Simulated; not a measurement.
# Ge4Ba2, r2SCAN: a self-consistent calculation at fixed positions

Program: an electronic-structure code (development build), plane waves with its own PAW datasets. The cell is strained, with displaced atoms. It was generated, and needn't be a real material.

## Input

Lengths are in Å, energies in eV and positions fractional. Keys for the starting density, mixing and convergence are left out.

```yaml
crystal:
  lattice:
    - [-0.04273, 4.812196, 0.002565]
    - [4.757037, -0.04273, -0.178807]
    - [2.633426, 2.38077, -7.528036]
  atoms:
    - { symbol: Ge, position: [0.439126, 0.377082, 0.159138] }
    - { symbol: Ge, position: [0.120641, 0.734301, 0.646624] }
    - { symbol: Ge, position: [0.368236, 0.843765, 0.314233] }
    - { symbol: Ge, position: [0.60109, 0.683785, 0.79481] }
    - { symbol: Ba, position: [0.004312, 0.946652, 0.010282] }
    - { symbol: Ba, position: [0.705626, 0.2272, 0.496435] }
kpoints:
  mp_grid: { grid: [4, 4, 3], shift: [0.0, 0.5, 0.0] }
magnetization:
  spin_polarized: false
scf:
  occupations: { method: fermi_dirac, width: 0.0516 }
  lower_state_search: "off"
hamiltonian:
  pseudopotentials: { kind: paw }
  xc: r2scan
basis:
  ecutwfc: 500
```

## Result

- Free energy: -29142.7427 eV per cell, -4857.1238 eV per atom (its zero depends on the PAW datasets)
- Energy extrapolated to zero smearing: -29142.7307 eV per cell
- Valence electrons: 76
- k-points at the start of the run: 24
- Spin: not polarised

Electrons near each atom are the smooth valence density's integral over a sphere (radii in Å: Ge 1.40, Ba 1.40). The spheres may overlap, only waves up to 11 Å⁻¹ are summed, and the values aren't ionic charges.

| Atom | Electrons |
|---|---|
| Ge 1 | 12.91 |
| Ge 2 | 12.94 |
| Ge 3 | 12.98 |
| Ge 4 | 12.93 |
| Ba 5 | 7.36 |
| Ba 6 | 7.43 |

Long-wave Fourier components of the smooth valence density, as its integral over the cell times exp(-iG·r), in electrons:

| h k l | d, Å | Re | Im |
|---|---|---|---|
| 0 0 1 | 7.424 | -2.37 | -0.78 |
| 0 1 1 | 4.622 | -20.5 | -9.15 |
| 1 0 0 | 4.577 | -15.4 | -8.49 |
| 1 0 1 | 4.577 | -14.7 | 15.7 |
| 0 1 0 | 4.426 | -1.38 | 19.8 |
| 0 0 2 | 3.712 | -14.7 | -7.11 |
| 0 1 2 | 3.561 | 0.02 | -7.64 |
| 1 0 -1 | 3.450 | 6.52 | -9.61 |
| 1 0 2 | 3.450 | 8.61 | -1.14 |
| 1 -1 0 | 3.410 | 0.24 | -6.01 |
| 1 1 1 | 3.349 | -0.99 | -2.35 |
| 0 1 -1 | 3.305 | 11.7 | -1.49 |
| 1 -1 -1 | 3.163 | 24.4 | -1.59 |
| 1 1 2 | 3.115 | 31.5 | 2.26 |

This state isn't known to be the ground state.
